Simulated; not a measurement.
# Sr2Zn2N6Li6, a composed functional: a self-consistent calculation at fixed positions

Program: an electronic-structure code (development build), plane waves with its own PAW datasets. The cell is a known structure type with other elements put in, then strained and with its atoms displaced. It was generated, and needn't be a real material.

## Input

Lengths are in Å, energies in eV and positions fractional. Keys for the starting density, mixing and convergence are left out.

```yaml
crystal:
  lattice:
    - [5.959398, 0.004219, 0.012983]
    - [-2.976046, 5.174791, -0.009018]
    - [-2.964384, 1.720356, 6.467992]
  atoms:
    - { symbol: Sr, position: [0.354485, 0.685052, 0.994132] }
    - { symbol: Sr, position: [0.665813, 0.299171, 0.998478] }
    - { symbol: Zn, position: [0.084623, 0.971364, 0.203852] }
    - { symbol: Zn, position: [0.931064, 0.062257, 0.792445] }
    - { symbol: "N", position: [0.214353, 0.10521, 0.714263] }
    - { symbol: "N", position: [0.834935, 0.317134, 0.740305] }
    - { symbol: "N", position: [0.558816, 0.752297, 0.716153] }
    - { symbol: "N", position: [0.817258, 0.928312, 0.290946] }
    - { symbol: "N", position: [0.11351, 0.576795, 0.290877] }
    - { symbol: "N", position: [0.386104, 0.189295, 0.315178] }
    - { symbol: Li, position: [0.255527, 0.516663, 0.642754] }
    - { symbol: Li, position: [0.502242, 0.116569, 0.602143] }
    - { symbol: Li, position: [0.850666, 0.715609, 0.623285] }
    - { symbol: Li, position: [0.77587, 0.460982, 0.378985] }
    - { symbol: Li, position: [0.5104, 0.911828, 0.379828] }
    - { symbol: Li, position: [0.050032, 0.210182, 0.399116] }
kpoints:
  mp_grid: { grid: [4, 4, 3], shift: [0.5, 0.0, 0.5] }
magnetization:
  spin_polarized: false
scf:
  occupations: { method: fermi_dirac }
  lower_state_search: "off"
hamiltonian:
  pseudopotentials: { kind: paw }
  xc: { exchange: { rpbe: 0.83, pbe: 0.17 }, correlation: pbesol }
total_charge: -1
basis:
  ecutwfc: 420
```

## Result

- Free energy: -17317.4761 eV per cell, -1082.3423 eV per atom (its zero depends on the PAW datasets)
- Energy extrapolated to zero smearing: -17317.2908 eV per cell
- Valence electrons: 93
- k-points at the start of the run: 24
- Spin: not polarised

Electrons near each atom are the smooth valence density's integral over a sphere (radii in Å: Sr 1.40, Zn 1.40, N 1.02, Li 1.40). The spheres may overlap, only waves up to 11 Å⁻¹ are summed, and the values aren't ionic charges.

| Atom | Electrons |
|---|---|
| Sr 1 | 8.13 |
| Sr 2 | 8.21 |
| Zn 3 | 12.48 |
| Zn 4 | 12.44 |
| N 5 | 4.75 |
| N 6 | 4.92 |
| N 7 | 4.77 |
| N 8 | 4.84 |
| N 9 | 4.65 |
| N 10 | 4.91 |
| Li 11 | 3.87 |
| Li 12 | 4.08 |
| Li 13 | 3.07 |
| Li 14 | 3.20 |
| Li 15 | 3.45 |
| Li 16 | 4.03 |

Long-wave Fourier components of the smooth valence density, as its integral over the cell times exp(-iG·r), in electrons:

| h k l | d, Å | Re | Im |
|---|---|---|---|
| 0 0 1 | 6.475 | 4.04 | 1.21 |
| 0 1 0 | 5.003 | 17.3 | -5.56 |
| 1 0 0 | 4.998 | 10.3 | 0.28 |
| 1 -1 -1 | 4.983 | 10.9 | 1.14 |
| 0 1 1 | 4.567 | 5.26 | -1.20 |
| 1 -1 0 | 4.566 | 5.71 | 3.48 |
| 1 0 -1 | 4.556 | 8.24 | 3.35 |
| 1 0 1 | 3.545 | -9.57 | -2.39 |
| 0 1 -1 | 3.544 | -5.60 | 2.14 |
| 1 -1 -2 | 3.530 | -10.7 | 0.38 |
| 0 0 2 | 3.238 | -23.3 | 2.96 |
| 1 -1 1 | 3.111 | -14.2 | 1.16 |
| 0 1 2 | 3.106 | -12.9 | 2.21 |
| 1 0 -2 | 3.101 | -14.3 | -0.52 |

This state isn't known to be the ground state.
